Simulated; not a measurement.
# I2N2U2, revPBE: a self-consistent calculation at fixed positions

Program: an electronic-structure code (development build), plane waves with its own PAW datasets. The cell matches entry 1537498 of the Crystallography Open Database, at 1.018 times its volume per atom.

## Input

Lengths are in Å, energies in eV and positions fractional. Keys for the starting density, mixing and convergence are left out.

```yaml
crystal:
  lattice:
    - [4.013171, 0.0, 0.0]
    - [0.0, 4.013171, 0.0]
    - [0.0, 0.0, 9.259462]
  atoms:
    - { symbol: I, position: [0.0, 0.5, 0.669] }
    - { symbol: I, position: [0.5, 0.0, 0.331] }
    - { symbol: "N", position: [0.0, 0.0, 0.0] }
    - { symbol: "N", position: [0.5, 0.5, 0.0] }
    - { symbol: U, position: [0.0, 0.5, 0.121] }
    - { symbol: U, position: [0.5, 0.0, 0.879] }
kpoints:
  mp_grid: { grid: [5, 5, 2], shift: [0.5, 0.5, 0.0] }
magnetization:
  spin_polarized: false
scf:
  occupations: { method: cold, width: 0.0461 }
  lower_state_search: "off"
hamiltonian:
  pseudopotentials: { kind: paw }
  xc: revpbe
basis:
  ecutwfc: 420
```

## Result

- Free energy: -44023.8891 eV per cell, -7337.3149 eV per atom (its zero depends on the PAW datasets)
- Energy extrapolated to zero smearing: -44023.8865 eV per cell
- Valence electrons: 72
- k-points at the start of the run: 12
- Spin: not polarised

Electrons near each atom are the smooth valence density's integral over a sphere (radii in Å: I 1.40, N 1.02, U 1.40). The spheres may overlap, only waves up to 11 Å⁻¹ are summed, and the values aren't ionic charges.

| Atom | Electrons |
|---|---|
| I 1 | 15.11 |
| I 2 | 15.11 |
| N 3 | 4.98 |
| N 4 | 4.98 |
| U 5 | 11.01 |
| U 6 | 11.01 |

Long-wave Fourier components of the smooth valence density, as the integral over the cell of the density times exp(-iG·r), in electrons:

| h k l | d, Å | Re | Im |
|---|---|---|---|
| 0 0 1 | 9.259 | 12.2 | 0.00 |
| 0 0 2 | 4.630 | -4.24 | 0.00 |
| 0 1 1 | 3.682 | 0.00 | -10.7 |
| 0 1 -1 | 3.682 | 0.00 | 10.7 |
| 1 0 1 | 3.682 | 0.00 | 10.7 |
| 1 0 -1 | 3.682 | 0.00 | -10.7 |
| 0 0 3 | 3.087 | 20.3 | 0.00 |
| 0 1 2 | 3.033 | 0.00 | 28.6 |
| 0 1 -2 | 3.033 | 0.00 | -28.6 |
| 1 0 2 | 3.033 | 0.00 | -28.6 |
| 1 0 -2 | 3.033 | 0.00 | 28.6 |
| 1 1 0 | 2.838 | -22.4 | 0.00 |
| 1 -1 0 | 2.838 | -22.4 | 0.00 |
| 1 1 1 | 2.713 | 8.69 | 0.00 |

This state isn't known to be the ground state.
